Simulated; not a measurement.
# F6KAgCs2, a composed functional: a self-consistent calculation at fixed positions

Program: an electronic-structure code (development build), plane waves with its own PAW datasets. The cell is strained, with displaced atoms. It was generated, and needn't be a real material.

## Input

Lengths are in Å, energies in eV and positions fractional. Keys for the starting density, mixing and convergence are left out.

```yaml
crystal:
  lattice:
    - [-0.010068, 4.477785, 4.534205]
    - [4.525574, 0.002003, 4.522134]
    - [4.568135, 4.508276, -0.040559]
  atoms:
    - { symbol: F, position: [0.765608, 0.22831, 0.233757] }
    - { symbol: F, position: [0.228273, 0.760484, 0.228976] }
    - { symbol: F, position: [0.220536, 0.771106, 0.766486] }
    - { symbol: F, position: [0.774584, 0.224319, 0.761836] }
    - { symbol: F, position: [0.240733, 0.233183, 0.752166] }
    - { symbol: F, position: [0.774817, 0.771806, 0.213301] }
    - { symbol: K, position: [0.510721, 0.499863, 0.491868] }
    - { symbol: Ag, position: [0.993628, 0.003644, 0.993154] }
    - { symbol: Cs, position: [0.258575, 0.236954, 0.240857] }
    - { symbol: Cs, position: [0.749672, 0.749216, 0.749007] }
kpoints:
  mp_grid: { grid: [2, 2, 2], shift: [0, 0, 0] }
magnetization:
  spin_polarized: false
scf:
  occupations: { method: gaussian, width: 0.0207 }
hamiltonian:
  pseudopotentials: { kind: paw }
  xc:
    exchange: pbe
    correlation: pbe
    exx: { coeff: 0.491, omega: 0.228 }
basis:
  ecutwfc: 420
```

## Result

The hybrid ran on the mesh above. Its free energy and density were then corrected to a 4×4×4 mesh, by adding the change that a PBE run showed between the two meshes.

- Free energy: -25347.7971 eV per cell, -2534.7797 eV per atom (its zero depends on the PAW datasets)
- Valence electrons: 88
- k-points at the start of the run: 8
- Spin: not polarised

Electrons near each atom are the smooth valence density's integral over a sphere (radii in Å: F 0.96, K 1.40, Ag 1.40, Cs 1.40). The spheres may overlap, only waves up to 11 Å⁻¹ are summed, and the values aren't ionic charges.

| Atom | Electrons |
|---|---|
| F 1 | 6.76 |
| F 2 | 6.68 |
| F 3 | 6.76 |
| F 4 | 6.69 |
| F 5 | 6.76 |
| F 6 | 6.78 |
| K 7 | 7.97 |
| Ag 8 | 18.00 |
| Cs 9 | 6.70 |
| Cs 10 | 6.70 |

Long-wave Fourier components of the smooth valence density, as the integral over the cell of the density times exp(-iG·r), in electrons:

| h k l | d, Å | Re | Im |
|---|---|---|---|
| 0 0 1 | 5.275 | 13.5 | 0.55 |
| 1 0 0 | 5.228 | 13.7 | 1.08 |
| 1 1 1 | 5.213 | 12.8 | 1.24 |
| 0 1 0 | 5.210 | 14.2 | -0.30 |
| 0 1 1 | 4.552 | 24.3 | 2.01 |
| 1 1 0 | 4.548 | 24.3 | 1.53 |
| 1 0 1 | 4.492 | 24.8 | 2.17 |
| 1 0 -1 | 3.236 | 14.2 | -0.24 |
| 1 1 2 | 3.209 | 14.1 | 2.27 |
| 0 1 -1 | 3.206 | 14.4 | 0.16 |
| 1 2 1 | 3.199 | 13.7 | 1.48 |
| 2 1 1 | 3.186 | 14.2 | 1.43 |
| 1 -1 0 | 3.186 | 14.4 | -0.24 |
| 0 1 2 | 2.757 | 5.16 | 0.57 |

This state isn't known to be the ground state.
